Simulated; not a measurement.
# Hg2Ca2W2, a composed functional: a self-consistent calculation at fixed positions

Program: an electronic-structure code (development build), plane waves with its own PAW datasets. The cell is a known structure type with other elements put in, at an estimated volume. It was generated, and needn't be a real material.

## Input

Lengths are in Å, energies in eV and positions fractional. Keys for the starting density, mixing and convergence are left out.

```yaml
crystal:
  lattice:
    - [4.54898341, 0.0, 0.0]
    - [-2.2744922, 3.93953716, 0.0]
    - [0.0, 0.0, 6.82671934]
  atoms:
    - { symbol: Hg, position: [0.3333, 0.6667, 0.25] }
    - { symbol: Hg, position: [0.6666, 0.3333, 0.75] }
    - { symbol: Ca, position: [0.0, 0.0, 0.0] }
    - { symbol: Ca, position: [0.0, 0.0, 0.5] }
    - { symbol: W, position: [0.3333, 0.6667, 0.75] }
    - { symbol: W, position: [0.6666, 0.3333, 0.25] }
kpoints:
  mp_grid: { grid: [5, 5, 3], shift: [0.0, 0.0, 0.5] }
magnetization:
  spin_polarized: false
scf:
  occupations: { method: fermi_dirac }
  lower_state_search: "off"
hamiltonian:
  pseudopotentials: { kind: paw }
  xc: { exchange: rpw86, correlation: lyp }
basis:
  ecutwfc: 420
```

## Result

- Free energy: -52317.2508 eV per cell, -8719.5418 eV per atom (its zero depends on the PAW datasets)
- Energy extrapolated to zero smearing: -52317.0770 eV per cell
- Valence electrons: 88
- k-points at the start of the run: 18
- Spin: not polarised

Electrons near each atom are the smooth valence density's integral over a sphere (radii in Å: Hg 1.40, Ca 1.40, W 1.40). The spheres may overlap, only waves up to 11 Å⁻¹ are summed, and the values aren't ionic charges.

| Atom | Electrons |
|---|---|
| Hg 1 | 19.01 |
| Hg 2 | 19.01 |
| Ca 3 | 8.73 |
| Ca 4 | 8.73 |
| W 5 | 12.43 |
| W 6 | 12.43 |

Long-wave Fourier components of the smooth valence density, as its integral over the cell times exp(-iG·r), in electrons:

| h k l | d, Å | Re | Im |
|---|---|---|---|
| 0 1 0 | 3.939 | -10.7 | 0.00 |
| 1 0 0 | 3.939 | -10.7 | -0.01 |
| 1 -1 0 | 3.939 | -10.7 | -0.01 |
| 0 0 2 | 3.413 | -31.8 | 0.00 |
| 0 1 1 | 3.412 | 9.32 | 0.00 |
| 0 1 -1 | 3.412 | -9.32 | 0.00 |
| 1 0 1 | 3.412 | -9.31 | 0.00 |
| 1 0 -1 | 3.412 | 9.31 | 0.00 |
| 1 -1 1 | 3.412 | 9.31 | 0.00 |
| 1 -1 -1 | 3.412 | -9.31 | 0.00 |
| 0 1 2 | 2.580 | 26.7 | 0.00 |
| 0 1 -2 | 2.580 | 26.7 | 0.00 |
| 1 0 2 | 2.580 | 26.7 | 0.01 |
| 1 0 -2 | 2.580 | 26.7 | 0.01 |

This state isn't known to be the ground state.
